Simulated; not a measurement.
# Cs2O2Ni, a composed functional: a self-consistent calculation at fixed positions

Program: an electronic-structure code (development build), plane waves with its own PAW datasets. The cell is a known structure type with other elements put in, at an estimated volume. It was generated, and needn't be a real material.

## Input

Lengths are in Å, energies in eV and positions fractional. Keys for the starting density, mixing and convergence are left out.

```yaml
crystal:
  lattice:
    - [0.0, 4.23391956, 0.0]
    - [4.23391956, 0.0, 0.0]
    - [2.11695928, 2.11695928, -6.6801615]
  atoms:
    - { symbol: Cs, position: [0.3451, 0.3451, 0.3098] }
    - { symbol: Cs, position: [0.6549, 0.6549, 0.6902] }
    - { symbol: O, position: [0.1273, 0.1273, 0.7454] }
    - { symbol: O, position: [0.8727, 0.8727, 0.2546] }
    - { symbol: Ni, position: [0.0, 0.0, 0.0], spin: 2.0 }
kpoints:
  mp_grid: { grid: [3, 3, 2], shift: [0, 0, 0] }
magnetization:
  spin_polarized: true
scf:
  occupations: { method: methfessel_paxton, width: 0.0288 }
hamiltonian:
  pseudopotentials: { kind: paw }
  xc: { exchange: pbe, correlation: pbe, exx: { coeff: 0.307 } }
basis:
  ecutwfc: 420
```

## Result

The hybrid ran on the mesh above. Its free energy and density were then corrected to a 5×5×3 mesh, by adding the change that a PBE run showed between the two meshes.

- Free energy: -18324.5381 eV per cell, -3664.9076 eV per atom (its zero depends on the PAW datasets)
- Valence electrons: 48
- k-points at the start of the run: 8
- Spin: collinear
- Total spin moment of the cell: about 2.0 μB

Electrons near each atom are the smooth valence density's integral over a sphere (radii in Å: Cs 1.40, O 0.95, Ni 1.38). The spheres may overlap, only waves up to 11 Å⁻¹ are summed, and the values aren't ionic charges. The spin moments are the program's own, from other spheres that don't overlap.

| Atom | Electrons | Spin moment, μB |
|---|---|---|
| Cs 1 | 6.73 | 0.00 |
| Cs 2 | 6.73 | 0.00 |
| O 3 | 5.69 | 0.25 |
| O 4 | 5.69 | 0.25 |
| Ni 5 | 18.56 | 1.46 |

Long-wave Fourier components of the smooth valence density, as its integral over the cell times exp(-iG·r), in electrons:

| h k l | d, Å | Re | Im |
|---|---|---|---|
| 0 0 1 | 6.680 | 11.3 | 0.00 |
| 0 1 1 | 4.036 | 17.1 | 0.00 |
| 1 0 1 | 4.036 | 17.1 | 0.00 |
| 0 1 0 | 4.036 | 17.1 | 0.00 |
| 1 0 0 | 4.036 | 17.1 | 0.00 |
| 0 0 2 | 3.340 | -1.14 | 0.00 |
| 0 1 2 | 3.068 | 12.9 | 0.00 |
| 0 1 -1 | 3.068 | 12.9 | 0.00 |
| 1 0 2 | 3.068 | 12.9 | 0.00 |
| 1 0 -1 | 3.068 | 12.9 | 0.00 |
| 1 1 1 | 2.994 | 28.5 | 0.00 |
| 1 -1 0 | 2.994 | 28.5 | 0.00 |
| 1 1 0 | 2.732 | 10.7 | 0.00 |
| 1 1 2 | 2.732 | 10.7 | 0.00 |

This state isn't known to be the ground state.
